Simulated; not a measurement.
# FeF3, PBE +U: a self-consistent calculation at fixed positions

Program: an electronic-structure code (development build), plane waves with its own PAW datasets. The cell is a known structure type with other elements put in, at an estimated volume. It was generated, and needn't be a real material.

## Input

Lengths are in Å, energies in eV and positions fractional. Keys for the starting density, mixing and convergence are left out.

```yaml
crystal:
  lattice:
    - [3.74537755, 0.0, 0.0]
    - [0.0, 3.74537755, 0.0]
    - [0.0, 0.0, 3.74537755]
  atoms:
    - { symbol: Fe, position: [0.0, 0.0, 0.0], spin: 4.0 }
    - { symbol: F, position: [0.5, 0.0, 0.0] }
    - { symbol: F, position: [0.0, 0.5, 0.0] }
    - { symbol: F, position: [0.0, 0.0, 0.5] }
kpoints:
  mp_grid: { grid: [5, 5, 5], shift: [0.5, 0.5, 0.5] }
magnetization:
  spin_polarized: true
scf:
  occupations: { method: gaussian, width: 0.0125 }
hamiltonian:
  pseudopotentials: { kind: paw }
  xc: pbe
  hubbard:
    sites: [{ species: Fe, l: d, u_eff: 6.79 }]
    projectors: all-electron-ortho-atomic
basis:
  ecutwfc: 420
```

## Result

- Free energy: -6903.3096 eV per cell, -1725.8274 eV per atom (its zero depends on the PAW datasets)
- Energy extrapolated to zero smearing: -6903.3096 eV per cell
- Valence electrons: 37
- k-points at the start of the run: 10
- Spin: collinear
- Total spin moment of the cell: about 5.0 μB

Electrons near each atom are the smooth valence density's integral over a sphere (radii in Å: Fe 1.40, F 0.96). The spheres may overlap, only waves up to 11 Å⁻¹ are summed, and the values aren't ionic charges. The spin moments are the program's own, from other spheres that don't overlap.

| Atom | Electrons | Spin moment, μB |
|---|---|---|
| Fe 1 | 16.49 | 4.09 |
| F 2 | 6.81 | 0.14 |
| F 3 | 6.81 | 0.14 |
| F 4 | 6.81 | 0.14 |

Eigenvalues of the Hubbard occupation matrices (spin up; spin down):

- Fe 1 3d: 0.99 0.99 0.99 0.99 0.99; 0.07 0.07 0.07 0.17 0.17

Long-wave Fourier components of the smooth valence density, as its integral over the cell times exp(-iG·r), in electrons:

| h k l | d, Å | Re | Im |
|---|---|---|---|
| 0 0 1 | 3.745 | 18.2 | 0.00 |
| 0 1 0 | 3.745 | 18.2 | 0.00 |
| 1 0 0 | 3.745 | 18.2 | 0.00 |
| 0 1 1 | 2.648 | 5.13 | 0.00 |
| 0 1 -1 | 2.648 | 5.13 | 0.00 |
| 1 0 1 | 2.648 | 5.13 | 0.00 |
| 1 0 -1 | 2.648 | 5.13 | 0.00 |
| 1 1 0 | 2.648 | 5.13 | 0.00 |
| 1 -1 0 | 2.648 | 5.13 | 0.00 |
| 1 1 1 | 2.162 | -4.12 | 0.00 |
| 1 1 -1 | 2.162 | -4.12 | 0.00 |
| 1 -1 1 | 2.162 | -4.12 | 0.00 |
| 1 -1 -1 | 2.162 | -4.12 | 0.00 |
| 0 0 2 | 1.873 | 19.0 | 0.00 |

This state isn't known to be the ground state.
